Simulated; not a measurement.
# KCo2In8Pd, r2SCAN: a self-consistent calculation at fixed positions

Program: an electronic-structure code (development build), plane waves with its own PAW datasets. The cell is a crystal's, with a point defect. It was generated, and needn't be a real material.

## Input

Lengths are in Å, energies in eV and positions fractional. Keys for the starting density, mixing and convergence are left out.

```yaml
crystal:
  lattice:
    - [4.2363, 7.931223, -0.203223]
    - [-3.929779, 7.754253, -0.263062]
    - [0.028835, -0.129725, 4.111815]
  atoms:
    - { symbol: K, position: [0.983299, 0.032943, 0.06487] }
    - { symbol: Co, position: [0.329025, 0.308232, 0.004253] }
    - { symbol: Co, position: [0.693923, 0.690868, 0.917105] }
    - { symbol: In, position: [0.189465, 0.205489, 0.570811] }
    - { symbol: In, position: [0.763939, 0.418363, 0.488459] }
    - { symbol: In, position: [0.560623, 0.248205, 0.471274] }
    - { symbol: In, position: [0.737797, 0.822649, 0.469768] }
    - { symbol: Pd, position: [0.2443, 0.543759, 0.512209] }
    - { symbol: In, position: [0.425014, 0.81825, 0.488171] }
    - { symbol: In, position: [0.973113, 0.523451, 0.028668] }
    - { symbol: In, position: [0.483425, 0.507366, 0.98956] }
    - { symbol: In, position: [0.506684, 0.998015, 0.944707] }
kpoints:
  mp_grid: { grid: [3, 3, 5], shift: [0.5, 0.5, 0.0] }
magnetization:
  spin_polarized: false
scf:
  occupations: { method: fermi_dirac }
  lower_state_search: "off"
hamiltonian:
  pseudopotentials: { kind: paw }
  xc: r2scan
basis:
  ecutwfc: 500
```

## Result

- Free energy: -63681.5940 eV per cell, -5306.7995 eV per atom (its zero depends on the PAW datasets)
- Energy extrapolated to zero smearing: -63681.4921 eV per cell
- Valence electrons: 165
- k-points at the start of the run: 23
- Spin: not polarised

Electrons near each atom are the smooth valence density's integral over a sphere (radii in Å: K 1.40, Co 1.39, In 1.40, Pd 1.40). The spheres may overlap, only waves up to 11 Å⁻¹ are summed, and the values aren't ionic charges.

| Atom | Electrons |
|---|---|
| K 1 | 7.85 |
| Co 2 | 16.97 |
| Co 3 | 17.55 |
| In 4 | 11.59 |
| In 5 | 11.56 |
| In 6 | 11.67 |
| In 7 | 11.79 |
| Pd 8 | 17.30 |
| In 9 | 11.64 |
| In 10 | 11.86 |
| In 11 | 11.55 |
| In 12 | 12.16 |

Long-wave Fourier components of the smooth valence density, as its integral over the cell times exp(-iG·r), in electrons:

| h k l | d, Å | Re | Im |
|---|---|---|---|
| 1 1 0 | 7.826 | -33.3 | 3.48 |
| 1 0 0 | 7.364 | -33.3 | -2.18 |
| 0 1 0 | 7.115 | -28.2 | -2.24 |
| 2 1 0 | 4.482 | 25.1 | -10.9 |
| 1 2 0 | 4.314 | 11.2 | -19.7 |
| 0 0 1 | 4.106 | 0.20 | 6.74 |
| 1 -1 0 | 4.080 | 22.4 | 7.36 |
| 2 2 0 | 3.913 | 7.70 | 7.20 |
| 1 1 -1 | 3.732 | -23.8 | 10.4 |
| 2 0 0 | 3.682 | -12.5 | 2.10 |
| 0 1 -1 | 3.623 | 1.13 | 1.40 |
| 1 0 -1 | 3.608 | -2.28 | 10.7 |
| 1 0 1 | 3.564 | -0.97 | -1.40 |
| 0 2 0 | 3.557 | -0.87 | 3.54 |

This state isn't known to be the ground state.
